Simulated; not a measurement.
# Ba2O6NaOs, PBE +U: a self-consistent calculation at fixed positions

Program: an electronic-structure code (development build), plane waves with its own PAW datasets. The cell is strained, with displaced atoms. It was generated, and needn't be a real material.

## Input

Lengths are in Å, energies in eV and positions fractional. Keys for the starting density, mixing and convergence are left out.

```yaml
crystal:
  lattice:
    - [-0.065739, 4.148658, 4.280181]
    - [4.165868, -0.056408, 4.27085]
    - [4.22328, 4.196739, -0.113821]
  atoms:
    - { symbol: Ba, position: [0.252223, 0.252102, 0.234154] }
    - { symbol: Ba, position: [0.754781, 0.733118, 0.753822] }
    - { symbol: O, position: [0.767751, 0.22995, 0.238509] }
    - { symbol: O, position: [0.237408, 0.764598, 0.235772] }
    - { symbol: O, position: [0.235703, 0.776452, 0.796153] }
    - { symbol: O, position: [0.77294, 0.202702, 0.777875] }
    - { symbol: O, position: [0.251108, 0.218122, 0.780378] }
    - { symbol: O, position: [0.777684, 0.769718, 0.240612] }
    - { symbol: Na, position: [0.507153, 0.491751, 0.502255] }
    - { symbol: Os, position: [0.002144, 0.983533, 0.024594] }
  symmetry: { detect: false, time_reversal: true }
kpoints:
  mp_grid: { grid: [4, 4, 4], shift: [0.0, 0.5, 0.5] }
magnetization:
  spin_polarized: true
scf:
  occupations: { method: gaussian, width: 0.0118 }
  lower_state_search: "off"
hamiltonian:
  pseudopotentials: { kind: paw }
  xc: pbe
  hubbard:
    projectors: all-electron-ortho-atomic
    sites: [{ species: Os, l: d, u: 1.98, j: 0.94 }]
basis:
  ecutwfc: 420
```

## Result

- Free energy: -28178.0544 eV per cell, -2817.8054 eV per atom (its zero depends on the PAW datasets)
- Energy extrapolated to zero smearing: -28178.0544 eV per cell
- Valence electrons: 81
- k-points at the start of the run: 32
- Spin: collinear
- Total spin moment of the cell: about -1.0 μB

Electrons near each atom are the smooth valence density's integral over a sphere (radii in Å: Ba 1.40, O 0.95, Na 1.40, Os 1.40). The spheres may overlap, only waves up to 11 Å⁻¹ are summed, and the values aren't ionic charges. The spin moments are the program's own, from other spheres that don't overlap.

| Atom | Electrons | Spin moment, μB |
|---|---|---|
| Ba 1 | 7.33 | -0.01 |
| Ba 2 | 7.32 | -0.01 |
| O 3 | 5.63 | -0.03 |
| O 4 | 5.68 | -0.06 |
| O 5 | 5.69 | -0.03 |
| O 6 | 5.60 | -0.04 |
| O 7 | 5.58 | -0.01 |
| O 8 | 5.66 | -0.05 |
| Na 9 | 8.56 | 0.00 |
| Os 10 | 15.68 | -0.40 |

Eigenvalues of the Hubbard occupation matrices (spin up; spin down):

- Os 10 5d: 0.46 0.49 0.50 0.52 0.53; 0.50 0.50 0.60 0.62 0.90

Long-wave Fourier components of the smooth valence density, as the integral over the cell of the density times exp(-iG·r), in electrons:

| h k l | d, Å | Re | Im |
|---|---|---|---|
| 0 0 1 | 4.993 | 10.0 | -2.05 |
| 1 0 0 | 4.919 | 7.86 | 0.05 |
| 0 1 0 | 4.906 | 9.18 | 0.93 |
| 1 1 1 | 4.820 | 8.53 | -1.28 |
| 1 1 0 | 4.330 | 18.6 | 1.77 |
| 0 1 1 | 4.226 | 19.2 | 0.40 |
| 1 0 1 | 4.200 | 18.4 | -4.65 |
| 1 0 -1 | 3.069 | 14.2 | 0.08 |
| 0 1 -1 | 3.052 | 14.1 | 1.41 |
| 1 -1 0 | 2.983 | 13.8 | -2.20 |
| 1 2 1 | 2.982 | 14.0 | 4.56 |
| 2 1 1 | 2.978 | 13.4 | -0.21 |
| 1 1 2 | 2.975 | 13.8 | -0.84 |
| 1 1 -1 | 2.636 | 0.36 | 1.99 |

This state isn't known to be the ground state.
